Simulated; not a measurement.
# PrFe2As4SrCu4, a composed functional: a self-consistent calculation at fixed positions

Program: an electronic-structure code (development build), plane waves with its own PAW datasets. The cell is a stack of two films. It was generated, and needn't be a real material.

## Input

Lengths are in Å, energies in eV and positions fractional. Keys for the starting density, mixing and convergence are left out.

```yaml
crystal:
  lattice:
    - [4.006269, -0.030188, -0.02292]
    - [0.079333, -10.719172, -0.063064]
    - [-0.033468, 0.035043, 6.055046]
  atoms:
    - { symbol: Pr, position: [0.972327, 0.580141, 0.182504] }
    - { symbol: Fe, position: [0.47691, 0.846686, 0.138976] }
    - { symbol: Fe, position: [0.474019, 0.329878, 0.156073] }
    - { symbol: As, position: [0.03234, 0.212576, 0.209944] }
    - { symbol: As, position: [0.01478, 0.965118, 0.146199] }
    - { symbol: Sr, position: [0.774963, 0.214831, 0.858111] }
    - { symbol: As, position: [0.226627, 0.959387, 0.801816] }
    - { symbol: As, position: [0.286679, 0.475103, 0.88326] }
    - { symbol: Cu, position: [0.244145, 0.731819, 0.67827] }
    - { symbol: Cu, position: [0.723744, 0.900876, 0.541394] }
    - { symbol: Cu, position: [0.698304, 0.581486, 0.748424] }
    - { symbol: Cu, position: [0.246898, 0.076931, 0.496999] }
kpoints:
  mp_grid: { grid: [5, 2, 3], shift: [0.0, 0.0, 0.0] }
magnetization:
  spin_polarized: false
scf:
  occupations: { method: fermi_dirac, width: 0.0182 }
  lower_state_search: "off"
hamiltonian:
  pseudopotentials: { kind: paw }
  xc: { exchange: rpw86, correlation: none }
basis:
  ecutwfc: 420
```

## Result

- Free energy: -65214.6526 eV per cell, -5434.5544 eV per atom (its zero depends on the PAW datasets)
- Energy extrapolated to zero smearing: -65214.6385 eV per cell
- Valence electrons: 191
- k-points at the start of the run: 16
- Spin: not polarised

Electrons near each atom are the smooth valence density's integral over a sphere (radii in Å: Pr 1.40, Fe 1.40, As 1.40, Sr 1.40, Cu 1.40). The spheres may overlap, only waves up to 11 Å⁻¹ are summed, and the values aren't ionic charges.

| Atom | Electrons |
|---|---|
| Pr 1 | 10.46 |
| Fe 2 | 15.58 |
| Fe 3 | 15.86 |
| As 4 | 14.48 |
| As 5 | 14.40 |
| Sr 6 | 8.37 |
| As 7 | 14.44 |
| As 8 | 14.48 |
| Cu 9 | 18.28 |
| Cu 10 | 18.32 |
| Cu 11 | 18.61 |
| Cu 12 | 18.62 |

Long-wave Fourier components of the smooth valence density, as its integral over the cell times exp(-iG·r), in electrons:

| h k l | d, Å | Re | Im |
|---|---|---|---|
| 0 1 0 | 10.718 | 23.3 | 16.1 |
| 0 0 1 | 6.054 | 9.83 | 9.34 |
| 0 2 0 | 5.359 | 17.0 | 7.62 |
| 0 1 -1 | 5.298 | 4.06 | 1.59 |
| 0 1 1 | 5.246 | -56.0 | -28.2 |
| 0 2 -1 | 4.036 | -19.2 | 0.49 |
| 1 0 0 | 4.006 | -2.09 | -24.4 |
| 0 2 1 | 3.990 | 18.1 | 31.8 |
| 1 1 0 | 3.771 | 8.88 | -21.8 |
| 1 -1 0 | 3.734 | 17.5 | -5.94 |
| 0 3 0 | 3.573 | -1.88 | 33.5 |
| 1 0 -1 | 3.358 | -4.79 | 6.08 |
| 1 0 1 | 3.324 | 1.77 | -13.4 |
| 1 2 0 | 3.232 | 4.99 | -27.4 |

This state isn't known to be the ground state.
